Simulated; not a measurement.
# Re2Ti2, a composed functional +U: a self-consistent calculation at fixed positions

Program: an electronic-structure code (development build), plane waves with its own PAW datasets. The cell is strained, with displaced atoms. It was generated, and needn't be a real material.

## Input

Lengths are in Å, energies in eV and positions fractional. Keys for the starting density, mixing and convergence are left out.

```yaml
crystal:
  lattice:
    - [6.225524, 0.039315, -0.029818]
    - [0.019657, 3.091552, 0.004157]
    - [-0.014909, 0.004157, 3.125702]
  atoms:
    - { symbol: Re, position: [0.006279, 0.008463, 0.001801] }
    - { symbol: Re, position: [0.501096, 0.987986, 0.003917] }
    - { symbol: Ti, position: [0.249807, 0.507672, 0.515398] }
    - { symbol: Ti, position: [0.748524, 0.518574, 0.505278] }
kpoints:
  mp_grid: { grid: [3, 6, 6], shift: [0.5, 0.0, 0.5] }
magnetization:
  spin_polarized: false
scf:
  occupations: { method: fermi_dirac, width: 0.0123 }
  lower_state_search: "off"
hamiltonian:
  pseudopotentials: { kind: paw }
  xc: { exchange: r2scan, correlation: pbe }
  hubbard:
    projectors: all-electron-ortho-atomic
    sites:
      - { species: Re, l: d, u_eff: 2.42 }
      - { species: Ti, l: d, u_eff: 3.41 }
basis:
  ecutwfc: 500
```

## Result

- Free energy: -26754.7942 eV per cell, -6688.6986 eV per atom (its zero depends on the PAW datasets)
- Energy extrapolated to zero smearing: -26754.7924 eV per cell
- Valence electrons: 54
- k-points at the start of the run: 54
- Spin: not polarised

Electrons near each atom are the smooth valence density's integral over a sphere (radii in Å: Re 1.40, Ti 1.40). The spheres may overlap, only waves up to 11 Å⁻¹ are summed, and the values aren't ionic charges.

| Atom | Electrons |
|---|---|
| Re 1 | 13.88 |
| Re 2 | 13.89 |
| Ti 3 | 11.27 |
| Ti 4 | 11.22 |

Eigenvalues of the Hubbard occupation matrices (for one spin):

- Re 1 5d: 0.51 0.54 0.68 0.70 0.72
- Re 2 5d: 0.51 0.54 0.68 0.69 0.73
- Ti 3 3d: 0.18 0.19 0.33 0.35 0.35
- Ti 4 3d: 0.18 0.19 0.32 0.34 0.35

Long-wave Fourier components of the smooth valence density, as its integral over the cell times exp(-iG·r), in electrons:

| h k l | d, Å | Re | Im |
|---|---|---|---|
| 1 0 0 | 6.225 | -0.09 | -0.43 |
| 0 0 1 | 3.126 | 2.39 | 0.67 |
| 2 0 0 | 3.112 | 2.31 | -0.97 |
| 0 1 0 | 3.091 | 2.28 | 1.43 |
| 1 0 -1 | 2.804 | -0.39 | -0.38 |
| 1 1 0 | 2.783 | -0.43 | -1.20 |
| 1 0 1 | 2.783 | 0.48 | -0.17 |
| 1 -1 0 | 2.755 | 0.54 | 0.78 |
| 2 0 -1 | 2.216 | 21.6 | 0.50 |
| 2 1 0 | 2.207 | 21.5 | -1.15 |
| 0 1 1 | 2.201 | 21.3 | -1.64 |
| 2 0 1 | 2.195 | 21.3 | -1.27 |
| 0 1 -1 | 2.195 | 21.3 | 0.12 |
| 2 -1 0 | 2.180 | 21.0 | 0.37 |

This state isn't known to be the ground state.
